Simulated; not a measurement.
# RbMg2Sb2, PBE: a self-consistent calculation at fixed positions

Program: an electronic-structure code (development build), plane waves with its own PAW datasets. The cell is a crystal's, with a point defect. It was generated, and needn't be a real material.

## Input

Lengths are in Å, energies in eV and positions fractional. Keys for the starting density, mixing and convergence are left out.

```yaml
crystal:
  lattice:
    - [5.165011, 0.07944, 0.141568]
    - [-2.513709, 4.297605, -0.150422]
    - [0.223815, -0.145382, 7.757333]
  atoms:
    - { symbol: Rb, position: [0.32279, 0.644608, 0.639377] }
    - { symbol: Mg, position: [0.656715, 0.300276, 0.370944] }
    - { symbol: Sb, position: [0.283577, 0.665635, 0.236191] }
    - { symbol: Sb, position: [0.643937, 0.303849, 0.727315] }
    - { symbol: Mg, position: [0.977003, 0.001499, 0.992114] }
kpoints:
  mp_grid: { grid: [4, 4, 3], shift: [0.5, 0.5, 0.0] }
magnetization:
  spin_polarized: false
scf:
  occupations: { method: fermi_dirac, width: 0.064 }
  lower_state_search: "off"
hamiltonian:
  pseudopotentials: { kind: paw }
  xc: pbe
basis:
  ecutwfc: 420
```

## Result

- Free energy: -20082.7395 eV per cell, -4016.5479 eV per atom (its zero depends on the PAW datasets)
- Energy extrapolated to zero smearing: -20082.7013 eV per cell
- Valence electrons: 59
- k-points at the start of the run: 24
- Spin: not polarised

Electrons near each atom are the smooth valence density's integral over a sphere (radii in Å: Rb 1.40, Mg 1.40, Sb 1.40). The spheres may overlap, only waves up to 11 Å⁻¹ are summed, and the values aren't ionic charges.

| Atom | Electrons |
|---|---|
| Rb 1 | 7.61 |
| Mg 2 | 8.81 |
| Sb 3 | 13.06 |
| Sb 4 | 13.15 |
| Mg 5 | 8.53 |

Long-wave Fourier components of the smooth valence density, as its integral over the cell times exp(-iG·r), in electrons:

| h k l | d, Å | Re | Im |
|---|---|---|---|
| 0 0 1 | 7.744 | -2.90 | -0.33 |
| 1 0 0 | 4.497 | -8.77 | 0.27 |
| 1 -1 0 | 4.369 | -14.3 | -1.73 |
| 0 1 0 | 4.333 | -7.67 | -4.02 |
| 1 0 1 | 3.940 | 2.46 | -5.05 |
| 1 -1 1 | 3.921 | 20.6 | 8.46 |
| 0 0 2 | 3.872 | -14.5 | -1.64 |
| 0 1 -1 | 3.845 | 0.99 | 3.06 |
| 1 0 -1 | 3.839 | 23.1 | 0.27 |
| 0 1 1 | 3.721 | 21.6 | 5.96 |
| 1 -1 -1 | 3.699 | 4.74 | -0.06 |
| 1 -1 2 | 3.000 | 26.3 | 2.44 |
| 1 0 2 | 2.978 | 5.27 | 3.70 |
| 0 1 -2 | 2.944 | 5.80 | -2.44 |

This state isn't known to be the ground state.
